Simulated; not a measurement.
# S4Nb4Sb2, PBE: a self-consistent calculation at fixed positions

Program: an electronic-structure code (development build), plane waves with its own PAW datasets. The cell is a known structure type with other elements put in, then strained and with its atoms displaced. It was generated, and needn't be a real material.

## Input

Lengths are in Å, energies in eV and positions fractional. Keys for the starting density, mixing and convergence are left out.

```yaml
crystal:
  lattice:
    - [6.436969, 0.03631, 0.019504]
    - [0.017752, 3.114024, -0.002151]
    - [-2.43633, -0.01999, 8.948688]
  atoms:
    - { symbol: S, position: [0.279076, 0.261462, 0.990178] }
    - { symbol: S, position: [0.720738, 0.745621, 0.008613] }
    - { symbol: Nb, position: [0.668694, 0.243893, 0.478032] }
    - { symbol: Nb, position: [0.328326, 0.736448, 0.51621] }
    - { symbol: Sb, position: [0.994159, 0.242242, 0.339031] }
    - { symbol: Sb, position: [0.001803, 0.754385, 0.659337] }
    - { symbol: S, position: [0.523544, 0.258773, 0.694862] }
    - { symbol: S, position: [0.482395, 0.760167, 0.320126] }
    - { symbol: Nb, position: [0.903335, 0.261378, 0.893452] }
    - { symbol: Nb, position: [0.105643, 0.729415, 0.112251] }
kpoints:
  mp_grid: { grid: [3, 6, 2], shift: [0.0, 0.5, 0.0] }
magnetization:
  spin_polarized: false
scf:
  occupations: { method: fermi_dirac }
  lower_state_search: "off"
hamiltonian:
  pseudopotentials: { kind: paw }
  xc: pbe
basis:
  ecutwfc: 420
```

## Result

- Free energy: -34791.5041 eV per cell, -3479.1504 eV per atom (its zero depends on the PAW datasets)
- Energy extrapolated to zero smearing: -34791.4195 eV per cell
- Valence electrons: 106
- k-points at the start of the run: 18
- Spin: not polarised

Electrons near each atom are the smooth valence density's integral over a sphere (radii in Å: S 1.32, Nb 1.40, Sb 1.40). The spheres may overlap, only waves up to 11 Å⁻¹ are summed, and the values aren't ionic charges.

| Atom | Electrons |
|---|---|
| S 1 | 5.61 |
| S 2 | 5.58 |
| Nb 3 | 11.98 |
| Nb 4 | 11.88 |
| Sb 5 | 13.40 |
| Sb 6 | 13.38 |
| S 7 | 5.63 |
| S 8 | 5.89 |
| Nb 9 | 11.89 |
| Nb 10 | 11.87 |

Long-wave Fourier components of the smooth valence density, as its integral over the cell times exp(-iG·r), in electrons:

| h k l | d, Å | Re | Im |
|---|---|---|---|
| 0 0 1 | 8.956 | -13.4 | -0.59 |
| 1 0 0 | 6.216 | 21.4 | -0.08 |
| 1 0 -1 | 5.870 | 17.8 | -0.26 |
| 1 0 1 | 4.580 | 5.26 | -0.27 |
| 0 0 2 | 4.478 | 14.9 | 1.03 |
| 1 0 -2 | 4.185 | 2.18 | 0.60 |
| 1 0 2 | 3.255 | -20.4 | -0.79 |
| 2 0 -1 | 3.205 | 1.90 | -0.69 |
| 0 1 0 | 3.114 | -1.33 | -0.04 |
| 2 0 0 | 3.108 | 15.1 | -0.15 |
| 1 0 -3 | 3.014 | 14.8 | -0.72 |
| 0 0 3 | 2.985 | 8.48 | -0.74 |
| 0 1 -1 | 2.942 | 1.79 | -0.21 |
| 0 1 1 | 2.940 | -4.55 | -0.76 |

This state isn't known to be the ground state.
